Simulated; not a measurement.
# Ni3Sn3Gd3, PBE: a self-consistent calculation at fixed positions

Program: an electronic-structure code (development build), plane waves with its own PAW datasets. The cell is a crystal's, with a point defect. It was generated, and needn't be a real material.

## Input

Lengths are in Å, energies in eV and positions fractional. Keys for the starting density, mixing and convergence are left out.

```yaml
crystal:
  lattice:
    - [7.413591, -0.050581, -0.080743]
    - [-3.7506, 6.3827, 0.035224]
    - [-0.041453, -0.003052, 3.891871]
  atoms:
    - { symbol: Ni, position: [0.670024, 0.333954, 0.485996] }
    - { symbol: Ni, position: [0.337611, 0.67057, 0.51231] }
    - { symbol: Sn, position: [0.264197, 0.003297, 0.497144] }
    - { symbol: Sn, position: [0.735445, 0.743839, 0.503544] }
    - { symbol: Sn, position: [0.998971, 0.250288, 0.509354] }
    - { symbol: Gd, position: [0.009877, 0.002028, 0.994525] }
    - { symbol: Gd, position: [0.601446, 0.01329, 0.000766] }
    - { symbol: Ni, position: [0.410205, 0.418609, 0.00964] }
    - { symbol: Gd, position: [0.002087, 0.593505, 0.985489] }
kpoints:
  mp_grid: { grid: [3, 3, 5], shift: [0.5, 0.5, 0.0] }
magnetization:
  spin_polarized: false
scf:
  occupations: { method: fermi_dirac }
  lower_state_search: "off"
hamiltonian:
  pseudopotentials: { kind: paw }
  xc: pbe
basis:
  ecutwfc: 420
```

## Result

- Free energy: -63567.2484 eV per cell, -7063.0276 eV per atom (its zero depends on the PAW datasets)
- Energy extrapolated to zero smearing: -63566.1017 eV per cell
- Valence electrons: 150
- k-points at the start of the run: 23
- Spin: not polarised

Electrons near each atom are the smooth valence density's integral over a sphere (radii in Å: Ni 1.38, Sn 1.40, Gd 1.40). The spheres may overlap, only waves up to 11 Å⁻¹ are summed, and the values aren't ionic charges.

| Atom | Electrons |
|---|---|
| Ni 1 | 17.46 |
| Ni 2 | 17.43 |
| Sn 3 | 12.52 |
| Sn 4 | 12.46 |
| Sn 5 | 12.52 |
| Gd 6 | 16.54 |
| Gd 7 | 15.94 |
| Ni 8 | 17.07 |
| Gd 9 | 15.92 |

Long-wave Fourier components of the smooth valence density, as its integral over the cell times exp(-iG·r), in electrons:

| h k l | d, Å | Re | Im |
|---|---|---|---|
| 1 -1 0 | 6.442 | 0.26 | 0.68 |
| 1 0 0 | 6.365 | -2.41 | -0.42 |
| 0 1 0 | 6.357 | -1.24 | -1.13 |
| 0 0 1 | 3.891 | -6.61 | 1.11 |
| 2 -1 0 | 3.706 | 13.1 | -8.38 |
| 1 -2 0 | 3.701 | 12.8 | 3.84 |
| 1 1 0 | 3.657 | 19.3 | 5.68 |
| 1 -1 -1 | 3.357 | 14.7 | 0.38 |
| 1 0 -1 | 3.349 | 7.36 | -4.83 |
| 0 1 -1 | 3.321 | 9.12 | -1.96 |
| 0 1 1 | 3.316 | 3.63 | -1.62 |
| 1 -1 1 | 3.305 | 10.6 | -1.58 |
| 1 0 1 | 3.292 | 9.82 | 0.69 |
| 2 -2 0 | 3.221 | 12.4 | 2.79 |

This state isn't known to be the ground state.
